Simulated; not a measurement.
# Pd3LuB, PBE +U: a self-consistent calculation at fixed positions

Program: an electronic-structure code (development build), plane waves with its own PAW datasets. The cell is disordered. It was generated, and needn't be a real material.

## Input

Lengths are in Å, energies in eV and positions fractional. Keys for the starting density, mixing and convergence are left out.

```yaml
crystal:
  lattice:
    - [4.515853, -0.14906, 0.265563]
    - [0.311851, 4.710303, -0.006767]
    - [-1.245807, -0.144089, 3.379113]
  atoms:
    - { symbol: Pd, position: [0.809858, 0.717225, 0.467779], spin: 1, spin_axis: [-0.34564, -0.03998, 0.93751] }
    - { symbol: Pd, position: [0.491962, 0.555899, 0.842297], spin: 1, spin_axis: [-0.34564, -0.03998, 0.93751] }
    - { symbol: Pd, position: [0.426126, 0.080914, 0.316464], spin: 1, spin_axis: [-0.34564, -0.03998, 0.93751] }
    - { symbol: Lu, position: [0.006493, 0.226881, 0.686398] }
    - { symbol: B, position: [0.718394, 0.947976, 0.96974] }
kpoints:
  mp_grid: { grid: [4, 4, 5], shift: [0.5, 0.5, 0.5] }
magnetization:
  noncollinear: true
  spin_orbit: false
scf:
  occupations: { method: fermi_dirac }
hamiltonian:
  pseudopotentials: { kind: paw }
  xc: pbe
  hubbard:
    projectors: all-electron-ortho-atomic
    sites: [{ species: Pd, l: d, u: 4.47, j: 0.96 }]
basis:
  ecutwfc: 420
```

## Result

- Free energy: -35801.9818 eV per cell, -7160.3964 eV per atom (its zero depends on the PAW datasets)
- Energy extrapolated to zero smearing: -35801.9441 eV per cell
- Valence electrons: 82
- k-points at the start of the run: 80
- Spin: spinor wavefunctions, with every site's spin moment under 0.01 μB

Electrons near each atom are the smooth valence density's integral over a sphere (radii in Å: Pd 1.40, Lu 1.40, B 1.15). The spheres may overlap, only waves up to 11 Å⁻¹ are summed, and the values aren't ionic charges.

| Atom | Electrons |
|---|---|
| Pd 1 | 18.08 |
| Pd 2 | 17.72 |
| Pd 3 | 17.78 |
| Lu 4 | 23.32 |
| B 5 | 3.01 |

Eigenvalues of the Hubbard occupation matrices (spin and orbital together):

- Pd 1 4d: 0.89 0.89 0.93 0.93 0.94 0.94 0.95 0.95 0.96 0.96
- Pd 2 4d: 0.91 0.91 0.93 0.93 0.94 0.94 0.96 0.96 0.97 0.97
- Pd 3 4d: 0.91 0.91 0.93 0.93 0.94 0.94 0.95 0.95 0.96 0.96

Long-wave Fourier components of the smooth valence density, as its integral over the cell times exp(-iG·r), in electrons:

| h k l | d, Å | Re | Im |
|---|---|---|---|
| 0 1 0 | 4.710 | 1.03 | -7.52 |
| 1 0 0 | 4.333 | -2.16 | 7.40 |
| 0 0 1 | 3.445 | -16.4 | 13.7 |
| 1 1 0 | 3.213 | -11.4 | -17.4 |
| 1 0 -1 | 3.178 | -11.9 | -22.7 |
| 1 -1 0 | 3.165 | 18.0 | 6.85 |
| 0 1 -1 | 2.860 | -16.4 | 15.2 |
| 1 1 -1 | 2.716 | 1.03 | -18.5 |
| 0 1 1 | 2.708 | 1.89 | -13.7 |
| 1 -1 -1 | 2.560 | 24.5 | -8.00 |
| 1 0 1 | 2.384 | -12.3 | 6.61 |
| 0 2 0 | 2.355 | -9.91 | -21.2 |
| 2 0 0 | 2.167 | 20.1 | 11.8 |
| 1 -1 1 | 2.154 | -23.8 | 15.9 |

This state isn't known to be the ground state.
